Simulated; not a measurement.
# ScF6Cs2K, a composed functional: a self-consistent calculation at fixed positions

Program: an electronic-structure code (development build), plane waves with its own PAW datasets. The cell is a known structure type with other elements put in, at an estimated volume. It was generated, and needn't be a real material.

## Input

Lengths are in Å, energies in eV and positions fractional. Keys for the starting density, mixing and convergence are left out.

```yaml
crystal:
  lattice:
    - [0.0, 4.582447, 4.582447]
    - [4.582447, 0.0, 4.582447]
    - [4.582447, 4.582447, 0.0]
  atoms:
    - { symbol: Sc, position: [0.0, 0.0, 0.0] }
    - { symbol: F, position: [0.78, 0.22, 0.22] }
    - { symbol: F, position: [0.22, 0.78, 0.22] }
    - { symbol: F, position: [0.22, 0.78, 0.78] }
    - { symbol: F, position: [0.78, 0.22, 0.78] }
    - { symbol: F, position: [0.22, 0.22, 0.78] }
    - { symbol: F, position: [0.78, 0.78, 0.22] }
    - { symbol: Cs, position: [0.25, 0.25, 0.25] }
    - { symbol: Cs, position: [0.75, 0.75, 0.75] }
    - { symbol: K, position: [0.5, 0.5, 0.5] }
kpoints:
  mp_grid: { grid: [4, 4, 4], shift: [0.0, 0.0, 0.0] }
magnetization:
  spin_polarized: false
scf:
  occupations: { method: fermi_dirac }
  lower_state_search: "off"
hamiltonian:
  pseudopotentials: { kind: paw }
  xc:
    exchange: { pbe: { weight: 1.0, kappa: 1.023, mu: 0.1102 } }
    correlation: pbesol
basis:
  ecutwfc: 420
```

## Result

- Free energy: -19579.3487 eV per cell, -1957.9349 eV per atom (its zero depends on the PAW datasets)
- Energy extrapolated to zero smearing: -19579.3487 eV per cell
- Valence electrons: 80
- k-points at the start of the run: 8
- Spin: not polarised

Electrons near each atom are the smooth valence density's integral over a sphere (radii in Å: Sc 1.40, F 0.96, Cs 1.40, K 1.40). The spheres may overlap, only waves up to 11 Å⁻¹ are summed, and the values aren't ionic charges.

| Atom | Electrons |
|---|---|
| Sc 1 | 10.27 |
| F 2 | 6.70 |
| F 3 | 6.70 |
| F 4 | 6.70 |
| F 5 | 6.70 |
| F 6 | 6.70 |
| F 7 | 6.70 |
| Cs 8 | 6.69 |
| Cs 9 | 6.69 |
| K 10 | 7.91 |

Long-wave Fourier components of the smooth valence density, as its integral over the cell times exp(-iG·r), in electrons:

| h k l | d, Å | Re | Im |
|---|---|---|---|
| 0 0 1 | 5.291 | 8.95 | 0.00 |
| 0 1 0 | 5.291 | 8.95 | 0.00 |
| 1 0 0 | 5.291 | 8.95 | 0.00 |
| 1 1 1 | 5.291 | 8.95 | 0.00 |
| 0 1 1 | 4.582 | 17.9 | 0.00 |
| 1 0 1 | 4.582 | 17.9 | 0.00 |
| 1 1 0 | 4.582 | 17.9 | 0.00 |
| 1 2 1 | 3.240 | 9.10 | 0.00 |
| 2 1 1 | 3.240 | 9.10 | 0.00 |
| 0 1 -1 | 3.240 | 9.10 | 0.00 |
| 1 0 -1 | 3.240 | 9.10 | 0.00 |
| 1 1 2 | 3.240 | 9.10 | 0.00 |
| 1 -1 0 | 3.240 | 9.10 | 0.00 |
| 0 1 2 | 2.763 | -0.55 | 0.00 |

This state isn't known to be the ground state.
